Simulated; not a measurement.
# F6Cs2Ni, r2SCAN +U: a self-consistent calculation at fixed positions

Program: an electronic-structure code (development build), plane waves with its own PAW datasets. The cell is a known structure type with other elements put in, at an estimated volume. It was generated, and needn't be a real material.

## Input

Lengths are in Å, energies in eV and positions fractional. Keys for the starting density, mixing and convergence are left out.

```yaml
crystal:
  lattice:
    - [-3.106365, 3.106365, 4.390074]
    - [3.106365, -3.106365, 4.390074]
    - [3.106365, 3.106365, -4.390074]
  atoms:
    - { symbol: F, position: [0.199, 0.199, 0.0] }
    - { symbol: F, position: [0.801, 0.801, 0.0] }
    - { symbol: F, position: [0.197, 0.197, 0.394] }
    - { symbol: F, position: [0.197, 0.803, 0.0] }
    - { symbol: F, position: [0.803, 0.803, 0.606] }
    - { symbol: F, position: [0.803, 0.197, 0.0] }
    - { symbol: Cs, position: [0.75, 0.25, 0.5] }
    - { symbol: Cs, position: [0.25, 0.75, 0.5] }
    - { symbol: Ni, position: [0.0, 0.0, 0.0] }
kpoints:
  mp_grid: { grid: [4, 4, 4], shift: [0.0, 0.0, 0.0] }
magnetization:
  spin_polarized: true
scf:
  occupations: { method: fermi_dirac }
hamiltonian:
  pseudopotentials: { kind: paw }
  xc: r2scan
  hubbard:
    projectors: all-electron-ortho-atomic
    sites: [{ species: Ni, l: d, u_eff: 3.25 }]
    double_counting: amf
basis:
  ecutwfc: 500
```

## Result

- Free energy: -22081.8089 eV per cell, -2453.5343 eV per atom (its zero depends on the PAW datasets)
- Energy extrapolated to zero smearing: -22081.8089 eV per cell
- Valence electrons: 78
- k-points at the start of the run: 36 (the crystal's symmetry wasn't imposed)
- Spin: collinear, with every site's spin moment under 0.01 μB

Electrons near each atom are the smooth valence density's integral over a sphere (radii in Å: F 0.96, Cs 1.40, Ni 1.38). The spheres may overlap, only waves up to 11 Å⁻¹ are summed, and the values aren't ionic charges.

| Atom | Electrons |
|---|---|
| F 1 | 6.75 |
| F 2 | 6.75 |
| F 3 | 6.76 |
| F 4 | 6.76 |
| F 5 | 6.76 |
| F 6 | 6.76 |
| Cs 7 | 6.69 |
| Cs 8 | 6.69 |
| Ni 9 | 20.62 |

Eigenvalues of the Hubbard occupation matrices (spin up; spin down):

- Ni 9 3d: 0.44 0.44 1.00 1.00 1.00; 0.44 0.44 1.00 1.00 1.00

Long-wave Fourier components of the smooth valence density, as the integral over the cell of the density times exp(-iG·r), in electrons:

| h k l | d, Å | Re | Im |
|---|---|---|---|
| 0 1 0 | 5.072 | 28.3 | 0.00 |
| 0 1 -1 | 5.072 | 28.3 | 0.00 |
| 1 0 0 | 5.072 | 28.3 | 0.00 |
| 1 0 -1 | 5.072 | 28.3 | 0.00 |
| 0 0 1 | 4.393 | 20.1 | 0.00 |
| 1 -1 0 | 4.393 | 20.1 | 0.00 |
| 1 1 -1 | 4.390 | 19.9 | 0.00 |
| 1 -1 1 | 3.106 | 13.3 | 0.00 |
| 1 -1 -1 | 3.106 | 13.3 | 0.00 |
| 0 2 -1 | 3.105 | 13.2 | 0.00 |
| 1 1 0 | 3.105 | 13.2 | 0.00 |
| 1 1 -2 | 3.105 | 13.2 | 0.00 |
| 2 0 -1 | 3.105 | 13.2 | 0.00 |
| 0 1 1 | 2.649 | 10.3 | 0.00 |

This state isn't known to be the ground state.
